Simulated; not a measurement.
# I2Zn2O8H2Li, PBE: a self-consistent calculation at fixed positions

Program: an electronic-structure code (development build), plane waves with its own PAW datasets. The cell is a crystal's, with a point defect. It was generated, and needn't be a real material.

## Input

Lengths are in Å, energies in eV and positions fractional. Keys for the starting density, mixing and convergence are left out.

```yaml
crystal:
  lattice:
    - [4.938028, 0.02884, 0.083746]
    - [2.434359, -5.749704, 0.051044]
    - [-0.111148, 0.010345, -6.582791]
  atoms:
    - { symbol: I, position: [0.761257, 0.397896, 0.649988] }
    - { symbol: I, position: [0.15749, 0.612371, 0.142788] }
    - { symbol: Zn, position: [0.479177, 0.997174, 0.896595] }
    - { symbol: Zn, position: [0.474848, 0.000476, 0.400942] }
    - { symbol: O, position: [0.691593, 0.125871, 0.648208] }
    - { symbol: O, position: [0.821994, 0.874749, 0.146614] }
    - { symbol: O, position: [0.044103, 0.307759, 0.430285] }
    - { symbol: O, position: [0.368156, 0.687751, 0.928772] }
    - { symbol: O, position: [0.579428, 0.324498, 0.429399] }
    - { symbol: O, position: [0.895286, 0.692947, 0.924903] }
    - { symbol: O, position: [0.220234, 0.177836, 0.153423] }
    - { symbol: O, position: [0.385996, 0.829943, 0.644276] }
    - { symbol: H, position: [0.041398, 0.322919, 0.140141] }
    - { symbol: H, position: [0.358425, 0.684657, 0.638095] }
    - { symbol: Li, position: [0.034913, 0.859542, 0.522085] }
kpoints:
  mp_grid: { grid: [4, 3, 3], shift: [0.5, 0.0, 0.0] }
magnetization:
  spin_polarized: false
scf:
  occupations: { method: cold, width: 0.1438 }
  lower_state_search: "off"
hamiltonian:
  pseudopotentials: { kind: paw }
  xc: pbe
basis:
  ecutwfc: 420
```

## Result

- Free energy: -26418.5803 eV per cell, -1761.2387 eV per atom (its zero depends on the PAW datasets)
- Energy extrapolated to zero smearing: -26418.5684 eV per cell
- Valence electrons: 111
- k-points at the start of the run: 18
- Spin: not polarised

Electrons near each atom are the smooth valence density's integral over a sphere (radii in Å: I 1.40, Zn 1.40, O 0.95, H 0.66, Li 1.40). The spheres may overlap, only waves up to 11 Å⁻¹ are summed, and the values aren't ionic charges.

| Atom | Electrons |
|---|---|
| I 1 | 15.81 |
| I 2 | 15.88 |
| Zn 3 | 11.11 |
| Zn 4 | 11.19 |
| O 5 | 5.74 |
| O 6 | 5.72 |
| O 7 | 5.60 |
| O 8 | 5.63 |
| O 9 | 5.72 |
| O 10 | 5.73 |
| O 11 | 5.77 |
| O 12 | 5.87 |
| H 13 | 1.01 |
| H 14 | 1.09 |
| Li 15 | 3.31 |

Long-wave Fourier components of the smooth valence density, as its integral over the cell times exp(-iG·r), in electrons:

| h k l | d, Å | Re | Im |
|---|---|---|---|
| 0 0 1 | 6.580 | -2.44 | 0.97 |
| 0 1 0 | 5.764 | 4.26 | 2.76 |
| 1 0 0 | 4.557 | -10.7 | -0.64 |
| 1 1 0 | 4.518 | -9.97 | 0.68 |
| 0 1 -1 | 4.343 | -2.47 | 23.7 |
| 0 1 1 | 4.328 | -0.36 | 23.6 |
| 1 0 -1 | 3.800 | 25.6 | -2.61 |
| 1 1 -1 | 3.782 | -27.8 | 3.44 |
| 1 0 1 | 3.695 | -10.0 | -25.8 |
| 1 1 1 | 3.669 | 6.39 | 25.9 |
| 0 0 2 | 3.290 | 7.29 | -8.58 |
| 1 -1 0 | 3.050 | -33.1 | -4.24 |
| 1 2 0 | 3.015 | -35.5 | 0.77 |
| 0 2 0 | 2.882 | 2.59 | 2.47 |

This state isn't known to be the ground state.
